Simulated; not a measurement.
# S2KTi, PBE: a self-consistent calculation at fixed positions

Program: an electronic-structure code (development build), plane waves with its own PAW datasets. The cell is a known structure type with other elements put in, at an estimated volume. It was generated, and needn't be a real material.

## Input

Lengths are in Å, energies in eV and positions fractional. Keys for the starting density, mixing and convergence are left out.

```yaml
crystal:
  lattice:
    - [3.61791951, 0.0, 0.0]
    - [-1.80896025, 3.13321089, 0.0]
    - [0.0, -2.08880362, 7.05317324]
  atoms:
    - { symbol: S, position: [0.276, 0.552, 0.828] }
    - { symbol: S, position: [0.724, 0.448, 0.172] }
    - { symbol: K, position: [0.5, 0.0, 0.5] }
    - { symbol: Ti, position: [0.0, 0.0, 0.0], spin: 1, spin_axis: [1.0, 0.0, 0.0] }
kpoints:
  mp_grid: { grid: [6, 6, 3], shift: [0.0, 0.0, 0.0] }
magnetization:
  noncollinear: true
  spin_orbit: false
  spin_spiral: { q: [0.0, 0.0, 0.0] }
scf:
  occupations: { method: fermi_dirac }
hamiltonian:
  pseudopotentials: { kind: paw }
  xc: pbe
basis:
  ecutwfc: 420
```

## Result

- Free energy: -5846.7153 eV per cell, -1461.6788 eV per atom (its zero depends on the PAW datasets)
- Energy extrapolated to zero smearing: -5846.6814 eV per cell
- Valence electrons: 33
- k-points at the start of the run: 34
- Spin: spinor wavefunctions

Electrons near each atom are the smooth valence density's integral over a sphere (radii in Å: S 1.32, K 1.40, Ti 1.40). The spheres may overlap, only waves up to 11 Å⁻¹ are summed, and the values aren't ionic charges. The spin moments are the program's own, under a smooth weight round each atom that overlaps its neighbours', so an atom can show some of a neighbour's spin and they needn't add up to the total. Each is in the spiral's frame at its atom.

| Atom | Electrons | Spin moment (x, y, z), μB |
|---|---|---|
| S 1 | 5.53 | 0.02, 0.00, 0.00 |
| S 2 | 5.53 | 0.02, 0.00, 0.00 |
| K 3 | 7.89 | 0.01, 0.00, 0.00 |
| Ti 4 | 11.16 | 0.56, 0.00, 0.00 |

Long-wave Fourier components of the smooth valence density, as its integral over the cell times exp(-iG·r), in electrons:

| h k l | d, Å | Re | Im |
|---|---|---|---|
| 0 0 1 | 7.053 | 7.85 | 0.00 |
| 0 0 2 | 3.527 | 9.94 | 0.00 |
| 1 0 0 | 3.099 | 1.34 | 0.00 |
| 1 -1 0 | 3.099 | 1.34 | 0.00 |
| 0 1 -1 | 3.099 | 1.34 | 0.00 |
| 1 0 -1 | 3.004 | 7.25 | 0.00 |
| 0 1 0 | 3.004 | 7.25 | 0.00 |
| 1 -1 1 | 3.004 | 7.25 | 0.00 |
| 0 1 -2 | 2.696 | 14.7 | 0.00 |
| 1 0 1 | 2.696 | 14.7 | 0.00 |
| 1 -1 -1 | 2.696 | 14.7 | 0.00 |
| 0 1 1 | 2.518 | -0.64 | 0.00 |
| 1 0 -2 | 2.518 | -0.64 | 0.00 |
| 1 -1 2 | 2.518 | -0.64 | 0.00 |

This state isn't known to be the ground state.
